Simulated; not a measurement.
# Nb3Nd, r2SCAN: a self-consistent calculation at fixed positions

Program: an electronic-structure code (development build), plane waves with its own PAW datasets. The cell is a known structure type with other elements put in, at an estimated volume. It was generated, and needn't be a real material.

## Input

Lengths are in Å, energies in eV and positions fractional. Keys for the starting density, mixing and convergence are left out.

```yaml
crystal:
  lattice:
    - [4.13936638, 0.0, 0.0]
    - [0.0, 4.13936638, 0.0]
    - [0.0, 0.0, 4.13936638]
  atoms:
    - { symbol: Nb, position: [0.0, 0.5, 0.5] }
    - { symbol: Nb, position: [0.5, 0.0, 0.5] }
    - { symbol: Nb, position: [0.5, 0.5, 0.0] }
    - { symbol: Nd, position: [0.0, 0.0, 0.0] }
kpoints:
  mp_grid: { grid: [4, 4, 4], shift: [0.5, 0.5, 0.5] }
magnetization:
  spin_polarized: false
scf:
  occupations: { method: fermi_dirac }
  lower_state_search: standard
hamiltonian:
  pseudopotentials: { kind: paw }
  xc: r2scan
basis:
  ecutwfc: 500
```

## Result

- Free energy: -21030.7925 eV per cell, -5257.6981 eV per atom (its zero depends on the PAW datasets)
- Energy extrapolated to zero smearing: -21030.5537 eV per cell
- Valence electrons: 53
- k-points at the start of the run: 4
- Spin: not polarised

Electrons near each atom are the smooth valence density's integral over a sphere (radii in Å: Nb 1.40, Nd 1.40). The spheres may overlap, only waves up to 11 Å⁻¹ are summed, and the values aren't ionic charges.

| Atom | Electrons |
|---|---|
| Nb 1 | 11.63 |
| Nb 2 | 11.63 |
| Nb 3 | 11.63 |
| Nd 4 | 12.19 |

Long-wave Fourier components of the smooth valence density, as its integral over the cell times exp(-iG·r), in electrons:

| h k l | d, Å | Re | Im |
|---|---|---|---|
| 0 0 1 | 4.139 | 0.10 | 0.00 |
| 0 1 0 | 4.139 | 0.10 | 0.00 |
| 1 0 0 | 4.139 | 0.10 | 0.00 |
| 0 1 1 | 2.927 | -0.28 | 0.00 |
| 0 1 -1 | 2.927 | -0.28 | 0.00 |
| 1 0 1 | 2.927 | -0.28 | 0.00 |
| 1 0 -1 | 2.927 | -0.28 | 0.00 |
| 1 1 0 | 2.927 | -0.28 | 0.00 |
| 1 -1 0 | 2.927 | -0.28 | 0.00 |
| 1 1 1 | 2.390 | 19.6 | 0.00 |
| 1 1 -1 | 2.390 | 19.6 | 0.00 |
| 1 -1 1 | 2.390 | 19.6 | 0.00 |
| 1 -1 -1 | 2.390 | 19.6 | 0.00 |
| 0 0 2 | 2.070 | 15.1 | 0.00 |

This state isn't known to be the ground state.
